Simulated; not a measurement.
# AsAl, PBEsol: a self-consistent calculation at fixed positions

Program: an electronic-structure code (development build), plane waves with its own PAW datasets. The cell is a known structure type with other elements put in, at an estimated volume. It was generated, and needn't be a real material.

## Input

Lengths are in Å, energies in eV and positions fractional. Keys for the starting density, mixing and convergence are left out.

```yaml
crystal:
  lattice:
    - [0.0, 2.718029, 2.718029]
    - [2.718029, 0.0, 2.718029]
    - [2.718029, 2.718029, 0.0]
  atoms:
    - { symbol: As, position: [0.25, 0.25, 0.25] }
    - { symbol: Al, position: [0.0, 0.0, 0.0] }
kpoints:
  mp_grid: { grid: [6, 6, 6], shift: [0.0, 0.0, 0.0] }
magnetization:
  spin_polarized: false
scf:
  occupations: { method: fermi_dirac }
  lower_state_search: "off"
hamiltonian:
  pseudopotentials: { kind: paw }
  xc: pbesol
basis:
  ecutwfc: 420
```

## Result

- Free energy: -5338.2418 eV per cell, -2669.1209 eV per atom (its zero depends on the PAW datasets)
- Energy extrapolated to zero smearing: -5338.2417 eV per cell
- Valence electrons: 18
- k-points at the start of the run: 16
- Spin: not polarised

Electrons near each atom are the smooth valence density's integral over a sphere (radii in Å: As 1.40, Al 1.40). The spheres may overlap, only waves up to 11 Å⁻¹ are summed, and the values aren't ionic charges.

| Atom | Electrons |
|---|---|
| As 1 | 14.52 |
| Al 2 | 2.48 |

Long-wave Fourier components of the smooth valence density, as its integral over the cell times exp(-iG·r), in electrons:

| h k l | d, Å | Re | Im |
|---|---|---|---|
| 0 0 1 | 3.139 | 0.60 | -10.5 |
| 0 1 0 | 3.139 | 0.60 | -10.5 |
| 1 0 0 | 3.139 | 0.60 | -10.5 |
| 1 1 1 | 3.139 | 0.60 | 10.5 |
| 0 1 1 | 2.718 | -9.13 | 0.00 |
| 1 0 1 | 2.718 | -9.13 | 0.00 |
| 1 1 0 | 2.718 | -9.13 | 0.00 |
| 0 1 -1 | 1.922 | 6.70 | 0.00 |
| 1 0 -1 | 1.922 | 6.70 | 0.00 |
| 1 1 2 | 1.922 | 6.70 | 0.00 |
| 1 2 1 | 1.922 | 6.70 | 0.00 |
| 1 -1 0 | 1.922 | 6.70 | 0.00 |
| 2 1 1 | 1.922 | 6.70 | 0.00 |
| 1 1 -1 | 1.639 | -0.20 | -5.61 |

This state isn't known to be the ground state.
